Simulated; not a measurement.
# Sr2Se2O6B, r2SCAN: a self-consistent calculation at fixed positions

Program: an electronic-structure code (development build), plane waves with its own PAW datasets. The cell is a crystal's, with a point defect. It was generated, and needn't be a real material.

## Input

Lengths are in Å, energies in eV and positions fractional. Keys for the starting density, mixing and convergence are left out.

```yaml
crystal:
  lattice:
    - [6.600868, 0.006951, 0.008396]
    - [0.005792, 5.467475, 0.049959]
    - [-1.334433, 0.037377, 4.286415]
  atoms:
    - { symbol: Sr, position: [0.694402, 0.268644, 0.361135] }
    - { symbol: Sr, position: [0.302289, 0.773578, 0.604745] }
    - { symbol: Se, position: [0.140831, 0.259882, 0.016742] }
    - { symbol: Se, position: [0.84545, 0.71997, 0.973827] }
    - { symbol: O, position: [0.108472, 0.280862, 0.647433] }
    - { symbol: O, position: [0.868504, 0.720548, 0.32611] }
    - { symbol: O, position: [0.339882, 0.471529, 0.167373] }
    - { symbol: O, position: [0.678487, 0.958539, 0.865702] }
    - { symbol: O, position: [0.692459, 0.501344, 0.847942] }
    - { symbol: O, position: [0.304812, 0.022776, 0.168498] }
    - { symbol: B, position: [0.624046, 0.742283, 0.183144] }
kpoints:
  mp_grid: { grid: [3, 4, 4], shift: [0.5, 0.5, 0.5] }
magnetization:
  spin_polarized: false
scf:
  occupations: { method: fermi_dirac }
  lower_state_search: "off"
hamiltonian:
  pseudopotentials: { kind: paw }
  xc: r2scan
basis:
  ecutwfc: 500
```

## Result

- Free energy: -21628.8555 eV per cell, -1966.2596 eV per atom (its zero depends on the PAW datasets)
- Energy extrapolated to zero smearing: -21628.7942 eV per cell
- Valence electrons: 91
- k-points at the start of the run: 24
- Spin: not polarised

Electrons near each atom are the smooth valence density's integral over a sphere (radii in Å: Sr 1.40, Se 1.40, O 0.95, B 1.15). The spheres may overlap, only waves up to 11 Å⁻¹ are summed, and the values aren't ionic charges.

| Atom | Electrons |
|---|---|
| Sr 1 | 8.07 |
| Sr 2 | 8.02 |
| Se 3 | 17.22 |
| Se 4 | 18.51 |
| O 5 | 5.88 |
| O 6 | 6.11 |
| O 7 | 5.77 |
| O 8 | 5.84 |
| O 9 | 5.99 |
| O 10 | 5.82 |
| B 11 | 3.13 |

Long-wave Fourier components of the smooth valence density, as its integral over the cell times exp(-iG·r), in electrons:

| h k l | d, Å | Re | Im |
|---|---|---|---|
| 1 0 0 | 6.305 | 8.66 | 3.09 |
| 0 1 0 | 5.467 | -5.62 | 1.67 |
| 0 0 1 | 4.288 | 23.0 | -3.59 |
| 1 0 -1 | 4.165 | 11.6 | 0.41 |
| 1 1 0 | 4.146 | -21.5 | -6.70 |
| 1 -1 0 | 4.115 | 16.4 | -1.05 |
| 0 1 1 | 3.404 | -5.12 | 0.69 |
| 0 1 -1 | 3.344 | 1.33 | 0.14 |
| 1 -1 -1 | 3.334 | 29.1 | 2.13 |
| 1 1 -1 | 3.293 | -29.0 | 0.02 |
| 2 0 0 | 3.152 | -24.6 | -1.61 |
| 1 0 1 | 3.139 | 3.41 | 5.46 |
| 2 0 -1 | 2.999 | -17.7 | -2.21 |
| 1 1 1 | 2.743 | -15.5 | -1.56 |

This state isn't known to be the ground state.
